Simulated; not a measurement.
# Yb2Cl2O4H4Au2As2Ru7, PBEsol: a self-consistent calculation at fixed positions

Program: an electronic-structure code (development build), plane waves with its own PAW datasets. The cell is a stack of two films. It was generated, and needn't be a real material.

## Input

Lengths are in Å, energies in eV and positions fractional. Keys for the starting density, mixing and convergence are left out.

```yaml
crystal:
  lattice:
    - [5.791479, 0.083789, 0.067626]
    - [-1.637447, -6.247797, 0.010285]
    - [0.109468, -0.043555, 9.846849]
  atoms:
    - { symbol: Yb, position: [0.223258, 0.550815, 0.313459] }
    - { symbol: Yb, position: [0.671462, 0.330556, 0.104359] }
    - { symbol: Cl, position: [0.171013, 0.853256, 0.104899] }
    - { symbol: Cl, position: [0.725588, 0.013756, 0.305115] }
    - { symbol: O, position: [0.052269, 0.34468, 0.098679] }
    - { symbol: O, position: [0.848723, 0.531066, 0.304505] }
    - { symbol: H, position: [0.084994, 0.201356, 0.10507] }
    - { symbol: H, position: [0.795647, 0.657119, 0.31314] }
    - { symbol: O, position: [0.483341, 0.586613, 0.099197] }
    - { symbol: O, position: [0.412672, 0.271409, 0.299395] }
    - { symbol: H, position: [0.571117, 0.735044, 0.111839] }
    - { symbol: H, position: [0.294414, 0.13389, 0.311375] }
    - { symbol: Au, position: [0.089999, 0.500125, 0.73188] }
    - { symbol: Au, position: [0.198231, 0.942305, 0.523597] }
    - { symbol: As, position: [0.650035, 0.499884, 0.453037] }
    - { symbol: As, position: [0.660632, 0.960642, 0.792015] }
    - { symbol: Ru, position: [0.508899, 0.129147, 0.911139] }
    - { symbol: Ru, position: [0.929286, 0.653903, 0.57377] }
    - { symbol: Ru, position: [0.385772, 0.809053, 0.6937] }
    - { symbol: Ru, position: [0.17759, 0.498959, 0.944844] }
    - { symbol: Ru, position: [0.917581, 0.1414, 0.691114] }
    - { symbol: Ru, position: [0.826857, 0.744098, 0.877977] }
    - { symbol: Ru, position: [0.381731, 0.312051, 0.564865] }
kpoints:
  mp_grid: { grid: [3, 3, 2], shift: [0.5, 0.0, 0.5] }
magnetization:
  spin_polarized: false
scf:
  occupations: { method: fermi_dirac }
  lower_state_search: "off"
hamiltonian:
  pseudopotentials: { kind: paw }
  xc: pbesol
basis:
  ecutwfc: 420
```

## Result

- Free energy: -108108.6600 eV per cell, -4700.3765 eV per atom (its zero depends on the PAW datasets)
- Energy extrapolated to zero smearing: -108108.1683 eV per cell
- Valence electrons: 270
- k-points at the start of the run: 9
- Spin: not polarised

Electrons near each atom are the smooth valence density's integral over a sphere (radii in Å: Yb 1.40, Cl 1.28, O 0.95, H 0.66, Au 1.40, As 1.40, Ru 1.40). The spheres may overlap, only waves up to 11 Å⁻¹ are summed, and the values aren't ionic charges.

| Atom | Electrons |
|---|---|
| Yb 1 | 22.09 |
| Yb 2 | 22.37 |
| Cl 3 | 6.15 |
| Cl 4 | 6.15 |
| O 5 | 5.95 |
| O 6 | 5.98 |
| H 7 | 0.97 |
| H 8 | 1.14 |
| O 9 | 5.82 |
| O 10 | 5.82 |
| H 11 | 1.04 |
| H 12 | 1.04 |
| Au 13 | 18.96 |
| Au 14 | 18.56 |
| As 15 | 15.84 |
| As 16 | 17.96 |
| Ru 17 | 15.59 |
| Ru 18 | 16.24 |
| Ru 19 | 16.11 |
| Ru 20 | 15.57 |
| Ru 21 | 15.87 |
| Ru 22 | 15.08 |
| Ru 23 | 15.52 |

Long-wave Fourier components of the smooth valence density, as its integral over the cell times exp(-iG·r), in electrons:

| h k l | d, Å | Re | Im |
|---|---|---|---|
| 0 0 1 | 9.845 | -11.4 | 29.3 |
| 0 1 0 | 6.223 | -40.6 | -0.24 |
| 1 0 0 | 5.580 | 0.24 | -9.60 |
| 0 1 1 | 5.283 | -17.3 | 20.2 |
| 0 1 -1 | 5.238 | 18.4 | -51.8 |
| 0 0 2 | 4.922 | -4.98 | -9.63 |
| 1 0 1 | 4.906 | -15.0 | 39.2 |
| 1 -1 0 | 4.849 | -31.7 | -7.98 |
| 1 0 -1 | 4.804 | -7.56 | 9.02 |
| 1 -1 1 | 4.374 | -40.2 | 11.0 |
| 1 -1 -1 | 4.326 | 0.16 | 29.1 |
| 0 1 2 | 3.879 | -23.6 | -10.2 |
| 0 1 -2 | 3.843 | 13.1 | -7.02 |
| 1 0 2 | 3.737 | -14.2 | -11.1 |

This state isn't known to be the ground state.
